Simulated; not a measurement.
# Cl2O2Eu2, r2SCAN0: a self-consistent calculation at fixed positions

Program: an electronic-structure code (development build), plane waves with its own PAW datasets. The cell is a known structure type with other elements put in, at an estimated volume. It was generated, and needn't be a real material.

## Input

Lengths are in Å, energies in eV and positions fractional. Keys for the starting density, mixing and convergence are left out.

```yaml
crystal:
  lattice:
    - [4.12522, 0.0, 0.0]
    - [0.0, 4.12522, 0.0]
    - [0.0, 0.0, 6.892099]
  atoms:
    - { symbol: Cl, position: [0.0, 0.5, 0.635] }
    - { symbol: Cl, position: [0.5, 0.0, 0.365] }
    - { symbol: O, position: [0.0, 0.0, 0.0] }
    - { symbol: O, position: [0.5, 0.5, 0.0] }
    - { symbol: Eu, position: [0.0, 0.5, 0.178] }
    - { symbol: Eu, position: [0.5, 0.0, 0.822] }
kpoints:
  mp_grid: { grid: [3, 3, 2], shift: [0, 0, 0] }
magnetization:
  spin_polarized: false
scf:
  occupations: { method: fermi_dirac, width: 0.0111 }
hamiltonian:
  pseudopotentials: { kind: paw }
  xc: r2scan0
basis:
  ecutwfc: 500
```

## Result

The hybrid ran on the mesh above. Its free energy and density were then corrected to a 4×4×3 mesh, by adding the change that an r2SCAN run showed between the two meshes.

- Free energy: -20857.0686 eV per cell, -3476.1781 eV per atom (its zero depends on the PAW datasets)
- Valence electrons: 60
- Spin: not polarised

Electrons near each atom are the smooth valence density's integral over a sphere (radii in Å: Cl 1.28, O 0.95, Eu 1.40). The spheres may overlap, only waves up to 11 Å⁻¹ are summed, and the values aren't ionic charges.

| Atom | Electrons |
|---|---|
| Cl 1 | 6.25 |
| Cl 2 | 6.25 |
| O 3 | 5.72 |
| O 4 | 5.72 |
| Eu 5 | 14.44 |
| Eu 6 | 14.44 |

Long-wave Fourier components of the smooth valence density, as its integral over the cell times exp(-iG·r), in electrons:

| h k l | d, Å | Re | Im |
|---|---|---|---|
| 0 0 1 | 6.892 | 16.3 | 0.00 |
| 0 1 1 | 3.540 | 0.00 | 12.9 |
| 0 1 -1 | 3.540 | 0.00 | -12.9 |
| 1 0 1 | 3.540 | 0.00 | -12.9 |
| 1 0 -1 | 3.540 | 0.00 | 12.9 |
| 0 0 2 | 3.446 | -4.01 | 0.00 |
| 1 1 0 | 2.917 | -16.2 | 0.00 |
| 1 -1 0 | 2.917 | -16.2 | 0.00 |
| 1 1 1 | 2.686 | 4.99 | 0.00 |
| 1 1 -1 | 2.686 | 4.99 | 0.00 |
| 1 -1 1 | 2.686 | 5.00 | 0.00 |
| 1 -1 -1 | 2.686 | 5.00 | 0.00 |
| 0 1 2 | 2.645 | 0.00 | 18.9 |
| 0 1 -2 | 2.645 | 0.00 | -18.9 |

This state isn't known to be the ground state.
